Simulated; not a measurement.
# GaS, r2SCAN: a self-consistent calculation at fixed positions

Program: an electronic-structure code (development build), plane waves with its own PAW datasets. The cell is a known structure type with other elements put in, then strained and with its atoms displaced. It was generated, and needn't be a real material.

## Input

Lengths are in Å, energies in eV and positions fractional. Keys for the starting density, mixing and convergence are left out.

```yaml
crystal:
  lattice:
    - [-0.00089, 2.788812, 2.797218]
    - [2.78827, -0.006995, 2.803323]
    - [2.791267, 2.797914, -0.009992]
  atoms:
    - { symbol: Ga, position: [0.010698, 0.957504, 0.009787] }
    - { symbol: S, position: [0.228067, 0.251084, 0.229076] }
kpoints:
  mp_grid: { grid: [6, 6, 6], shift: [0.0, 0.5, 0.0] }
magnetization:
  spin_polarized: false
scf:
  occupations: { method: gaussian, width: 0.1021 }
  lower_state_search: "off"
hamiltonian:
  pseudopotentials: { kind: paw }
  xc: r2scan
basis:
  ecutwfc: 500
```

## Result

- Free energy: -4696.2871 eV per cell, -2348.1436 eV per atom (its zero depends on the PAW datasets)
- Energy extrapolated to zero smearing: -4696.2802 eV per cell
- Valence electrons: 19
- k-points at the start of the run: 108
- Spin: not polarised

Electrons near each atom are the smooth valence density's integral over a sphere (radii in Å: Ga 1.40, S 1.32). The spheres may overlap, only waves up to 11 Å⁻¹ are summed, and the values aren't ionic charges.

| Atom | Electrons |
|---|---|
| Ga 1 | 12.00 |
| S 2 | 5.41 |

Long-wave Fourier components of the smooth valence density, as the integral over the cell of the density times exp(-iG·r), in electrons:

| h k l | d, Å | Re | Im |
|---|---|---|---|
| 0 0 1 | 3.239 | 9.78 | -3.53 |
| 0 1 0 | 3.234 | 9.02 | -0.49 |
| 1 0 0 | 3.225 | 9.78 | -3.58 |
| 1 1 1 | 3.223 | 8.51 | 4.14 |
| 1 1 0 | 2.805 | 6.29 | 1.44 |
| 1 0 1 | 2.797 | 6.44 | -1.75 |
| 0 1 1 | 2.790 | 6.27 | 1.50 |
| 0 1 -1 | 1.986 | 7.32 | 2.13 |
| 1 0 -1 | 1.980 | 7.68 | -0.04 |
| 1 2 1 | 1.977 | 7.09 | 2.91 |
| 1 1 2 | 1.976 | 7.57 | 0.81 |
| 2 1 1 | 1.975 | 7.56 | 0.78 |
| 1 -1 0 | 1.975 | 7.24 | -2.15 |
| 1 1 -1 | 1.694 | 5.83 | 1.36 |

This state isn't known to be the ground state.
